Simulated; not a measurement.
# Cs6Cl18Re3, r2SCAN: a self-consistent calculation at fixed positions

Program: an electronic-structure code (development build), plane waves with its own PAW datasets. The cell is a slab in vacuum. It was generated, and needn't be a real material.

## Input

Lengths are in Å, energies in eV and positions fractional. Keys for the starting density, mixing and convergence are left out.

```yaml
crystal:
  lattice:
    - [7.028609, 0.0, 0.0]
    - [-0.291713, 7.100471, 0.0]
    - [0.0, 0.0, 29.69747391]
  atoms:
    - { symbol: Cs, position: [0.124127, 0.391189, 0.29461731] }
    - { symbol: Cs, position: [0.646358, 0.87476, 0.45697138] }
    - { symbol: Cs, position: [0.136417, 0.428573, 0.62437637] }
    - { symbol: Cs, position: [0.620852, 0.898079, 0.29180348] }
    - { symbol: Cs, position: [0.146651, 0.377198, 0.4546979] }
    - { symbol: Cs, position: [0.6591, 0.908891, 0.63157163] }
    - { symbol: Cl, position: [0.092394, 0.885373, 0.28621963] }
    - { symbol: Cl, position: [0.653709, 0.363312, 0.44790866] }
    - { symbol: Cl, position: [0.138568, 0.895537, 0.61908571] }
    - { symbol: Cl, position: [0.824297, 0.612427, 0.37080725] }
    - { symbol: Cl, position: [0.386338, 0.14452, 0.54365953] }
    - { symbol: Cl, position: [0.875652, 0.642739, 0.70873835] }
    - { symbol: Cl, position: [0.619106, 0.39245, 0.29343566] }
    - { symbol: Cl, position: [0.120644, 0.89499, 0.46311785] }
    - { symbol: Cl, position: [0.640526, 0.403319, 0.63807363] }
    - { symbol: Cl, position: [0.400174, 0.156383, 0.37049922] }
    - { symbol: Cl, position: [0.911081, 0.698482, 0.54731727] }
    - { symbol: Cl, position: [0.423488, 0.189336, 0.71378037] }
    - { symbol: Cl, position: [0.399383, 0.630164, 0.36412711] }
    - { symbol: Cl, position: [0.926454, 0.142517, 0.54224037] }
    - { symbol: Cl, position: [0.430585, 0.660459, 0.70531367] }
    - { symbol: Cl, position: [0.871724, 0.180511, 0.37445757] }
    - { symbol: Cl, position: [0.361035, 0.657374, 0.535319] }
    - { symbol: Cl, position: [0.899782, 0.178092, 0.70956743] }
    - { symbol: Re, position: [0.631301, 0.385435, 0.37555979] }
    - { symbol: Re, position: [0.146015, 0.9081, 0.53912891] }
    - { symbol: Re, position: [0.686427, 0.406292, 0.71224468] }
kpoints:
  mp_grid: { grid: [3, 3, 1], shift: [0.5, 0.0, 0.0] }
magnetization:
  spin_polarized: false
scf:
  occupations: { method: fermi_dirac }
  lower_state_search: "off"
hamiltonian:
  pseudopotentials: { kind: paw }
  xc: r2scan
efield:
  axis: 3
  dipole_correction: true
  amplitude: -0.128
basis:
  ecutwfc: 500
```

## Result

- Free energy: -86296.4846 eV per cell, -3196.1661 eV per atom (its zero depends on the PAW datasets)
- Energy extrapolated to zero smearing: -86296.0214 eV per cell
- Valence electrons: 225
- k-points at the start of the run: 5
- Spin: not polarised

Electrons near each atom are the smooth valence density's integral over a sphere (radii in Å: Cs 1.40, Cl 1.28, Re 1.40). The spheres may overlap, only waves up to 11 Å⁻¹ are summed, and the values aren't ionic charges.

| Atom | Electrons |
|---|---|
| Cs 1 | 6.70 |
| Cs 2 | 6.69 |
| Cs 3 | 6.70 |
| Cs 4 | 6.70 |
| Cs 5 | 6.70 |
| Cs 6 | 6.70 |
| Cl 7 | 6.20 |
| Cl 8 | 6.42 |
| Cl 9 | 6.29 |
| Cl 10 | 6.52 |
| Cl 11 | 6.28 |
| Cl 12 | 6.42 |
| Cl 13 | 6.28 |
| Cl 14 | 6.33 |
| Cl 15 | 6.34 |
| Cl 16 | 6.34 |
| Cl 17 | 6.40 |
| Cl 18 | 6.23 |
| Cl 19 | 6.27 |
| Cl 20 | 6.31 |
| Cl 21 | 6.21 |
| Cl 22 | 6.35 |
| Cl 23 | 6.28 |
| Cl 24 | 6.29 |
| Re 25 | 14.20 |
| Re 26 | 13.88 |
| Re 27 | 13.85 |

Long-wave Fourier components of the smooth valence density, as its integral over the cell times exp(-iG·r), in electrons:

| h k l | d, Å | Re | Im |
|---|---|---|---|
| 0 0 1 | 29.698 | -142 | 5.12 |
| 0 0 2 | 14.849 | -3.93 | 2.20 |
| 0 0 3 | 9.899 | 51.6 | -9.84 |
| 0 0 4 | 7.424 | 1.20 | -1.14 |
| 0 1 0 | 7.101 | -12.1 | -10.5 |
| 1 0 0 | 7.023 | -6.13 | 15.5 |
| 0 1 1 | 6.906 | -3.44 | 0.74 |
| 0 1 -1 | 6.906 | 1.04 | 1.97 |
| 1 0 1 | 6.834 | -4.37 | 3.82 |
| 1 0 -1 | 6.834 | 0.25 | -4.32 |
| 0 1 2 | 6.406 | 38.0 | 1.37 |
| 0 1 -2 | 6.406 | 10.5 | 27.3 |
| 1 0 2 | 6.348 | 4.69 | -39.7 |
| 1 0 -2 | 6.348 | 28.6 | -10.7 |

This state isn't known to be the ground state.
